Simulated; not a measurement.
# DyMn2O8K3, a composed functional: a self-consistent calculation at fixed positions

Program: an electronic-structure code (development build), plane waves with its own PAW datasets. The cell is a known structure type with other elements put in, at an estimated volume. It was generated, and needn't be a real material.

## Input

Lengths are in Å, energies in eV and positions fractional. Keys for the starting density, mixing and convergence are left out.

```yaml
crystal:
  lattice:
    - [5.92512064, 0.0, 0.0]
    - [-2.96256082, 5.13130992, 0.0]
    - [0.0, 0.0, 7.63500857]
  atoms:
    - { symbol: Dy, position: [0.0, 0.0, 0.5] }
    - { symbol: Mn, position: [0.6667, 0.3333, 0.748] }
    - { symbol: Mn, position: [0.3333, 0.6667, 0.252] }
    - { symbol: O, position: [0.6667, 0.3333, 0.96] }
    - { symbol: O, position: [0.3333, 0.6667, 0.04] }
    - { symbol: O, position: [0.349, 0.1744, 0.676] }
    - { symbol: O, position: [0.8256, 0.1746, 0.676] }
    - { symbol: O, position: [0.8254, 0.651, 0.676] }
    - { symbol: O, position: [0.1744, 0.349, 0.324] }
    - { symbol: O, position: [0.1746, 0.8256, 0.324] }
    - { symbol: O, position: [0.651, 0.8254, 0.324] }
    - { symbol: K, position: [0.6667, 0.3333, 0.2931] }
    - { symbol: K, position: [0.3333, 0.6667, 0.7069] }
    - { symbol: K, position: [0.0, 0.0, 0.0] }
kpoints:
  mp_grid: { grid: [4, 4, 3], shift: [0.0, 0.0, 0.0] }
magnetization:
  spin_polarized: false
scf:
  occupations: { method: fermi_dirac }
  lower_state_search: "off"
hamiltonian:
  pseudopotentials: { kind: paw }
  xc: { exchange: { rpbe: 0.76, pbe: 0.24 }, correlation: lyp }
basis:
  ecutwfc: 420
```

## Result

- Free energy: -27599.7921 eV per cell, -1971.4137 eV per atom (its zero depends on the PAW datasets)
- Energy extrapolated to zero smearing: -27599.3806 eV per cell
- Valence electrons: 125
- k-points at the start of the run: 17
- Spin: not polarised

Electrons near each atom are the smooth valence density's integral over a sphere (radii in Å: Dy 1.40, Mn 1.40, O 0.95, K 1.40). The spheres may overlap, only waves up to 11 Å⁻¹ are summed, and the values aren't ionic charges.

| Atom | Electrons |
|---|---|
| Dy 1 | 18.09 |
| Mn 2 | 17.26 |
| Mn 3 | 17.26 |
| O 4 | 5.69 |
| O 5 | 5.69 |
| O 6 | 5.70 |
| O 7 | 5.70 |
| O 8 | 5.70 |
| O 9 | 5.70 |
| O 10 | 5.70 |
| O 11 | 5.70 |
| K 12 | 7.85 |
| K 13 | 7.85 |
| K 14 | 7.79 |

Long-wave Fourier components of the smooth valence density, as its integral over the cell times exp(-iG·r), in electrons:

| h k l | d, Å | Re | Im |
|---|---|---|---|
| 0 0 1 | 7.635 | -19.2 | 0.00 |
| 0 1 0 | 5.131 | 1.87 | 0.00 |
| 1 0 0 | 5.131 | 1.87 | 0.00 |
| 1 -1 0 | 5.131 | 1.84 | 0.00 |
| 0 1 1 | 4.259 | 7.69 | 0.00 |
| 0 1 -1 | 4.259 | -35.2 | 0.00 |
| 1 0 1 | 4.259 | -35.2 | 0.00 |
| 1 0 -1 | 4.259 | 7.69 | 0.00 |
| 1 -1 1 | 4.259 | 7.69 | 0.00 |
| 1 -1 -1 | 4.259 | -35.2 | 0.00 |
| 0 0 2 | 3.817 | -22.1 | 0.00 |
| 0 1 2 | 3.063 | 27.7 | 0.00 |
| 0 1 -2 | 3.063 | 26.0 | 0.00 |
| 1 0 2 | 3.063 | 26.0 | 0.00 |

This state isn't known to be the ground state.
